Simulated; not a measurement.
# Ni2Na4O3, r2SCAN +U: a self-consistent calculation at fixed positions

Program: an electronic-structure code (development build), plane waves with its own PAW datasets. The cell is a crystal's, with a point defect. It was generated, and needn't be a real material.

## Input

Lengths are in Å, energies in eV and positions fractional. Keys for the starting density, mixing and convergence are left out.

```yaml
crystal:
  lattice:
    - [2.839377, -0.014819, -0.005657]
    - [1.446332, -5.124459, -0.016179]
    - [0.016611, -0.021802, -8.39848]
  atoms:
    - { symbol: Ni, position: [0.167335, 0.730626, 0.014124] }
    - { symbol: Ni, position: [0.806342, 0.198029, 0.505291] }
    - { symbol: Na, position: [0.361718, 0.233875, 0.174047] }
    - { symbol: Na, position: [0.63073, 0.813024, 0.667483] }
    - { symbol: Na, position: [0.057004, 0.719296, 0.354642] }
    - { symbol: Na, position: [0.801022, 0.285927, 0.836785] }
    - { symbol: O, position: [0.405897, 0.024456, 0.421929] }
    - { symbol: O, position: [0.544919, 0.946755, 0.920315] }
    - { symbol: O, position: [0.773603, 0.595733, 0.09058] }
kpoints:
  mp_grid: { grid: [7, 4, 2], shift: [0.5, 0.5, 0.5] }
magnetization:
  spin_polarized: true
scf:
  occupations: { method: gaussian, width: 0.0592 }
hamiltonian:
  pseudopotentials: { kind: paw }
  xc: r2scan
  hubbard:
    projectors: all-electron-ortho-atomic
    sites: [{ species: Ni, l: d, u_eff: 1.86 }]
    double_counting: amf
total_charge: -2
basis:
  ecutwfc: 500
```

## Result

- Free energy: -19334.0188 eV per cell, -2148.2243 eV per atom (its zero depends on the PAW datasets)
- Energy extrapolated to zero smearing: -19334.0179 eV per cell
- Valence electrons: 92
- k-points at the start of the run: 28
- Spin: collinear
- Total spin moment of the cell: about 1.7 μB

Electrons near each atom are the smooth valence density's integral over a sphere (radii in Å: Ni 1.38, Na 1.40, O 0.95). The spheres may overlap, only waves up to 11 Å⁻¹ are summed, and the values aren't ionic charges. The spin moments are the program's own, from other spheres that don't overlap.

| Atom | Electrons | Spin moment, μB |
|---|---|---|
| Ni 1 | 19.44 | 0.59 |
| Ni 2 | 18.33 | 0.77 |
| Na 3 | 8.52 | 0.00 |
| Na 4 | 8.61 | 0.01 |
| Na 5 | 8.67 | 0.01 |
| Na 6 | 8.55 | 0.01 |
| O 7 | 5.87 | 0.10 |
| O 8 | 5.76 | 0.03 |
| O 9 | 5.97 | 0.02 |

Long-wave Fourier components of the smooth valence density, as its integral over the cell times exp(-iG·r), in electrons:

| h k l | d, Å | Re | Im |
|---|---|---|---|
| 0 0 1 | 8.398 | 3.64 | -3.58 |
| 0 1 0 | 5.117 | 9.83 | 4.23 |
| 0 1 1 | 4.380 | -9.95 | 24.0 |
| 0 1 -1 | 4.360 | -13.5 | 15.6 |
| 0 0 2 | 4.199 | 25.1 | 1.62 |
| 0 1 2 | 3.254 | 8.00 | 10.0 |
| 0 1 -2 | 3.238 | 2.94 | -1.82 |
| 0 0 3 | 2.799 | -1.54 | -7.66 |
| 1 1 0 | 2.743 | 7.63 | 6.67 |
| 1 0 0 | 2.729 | 3.42 | 7.52 |
| 1 1 1 | 2.612 | 8.35 | 8.08 |
| 1 1 -1 | 2.604 | -13.4 | -0.06 |
| 1 0 1 | 2.597 | -16.1 | -20.6 |
| 1 0 -1 | 2.593 | 15.4 | -12.4 |

This state isn't known to be the ground state.
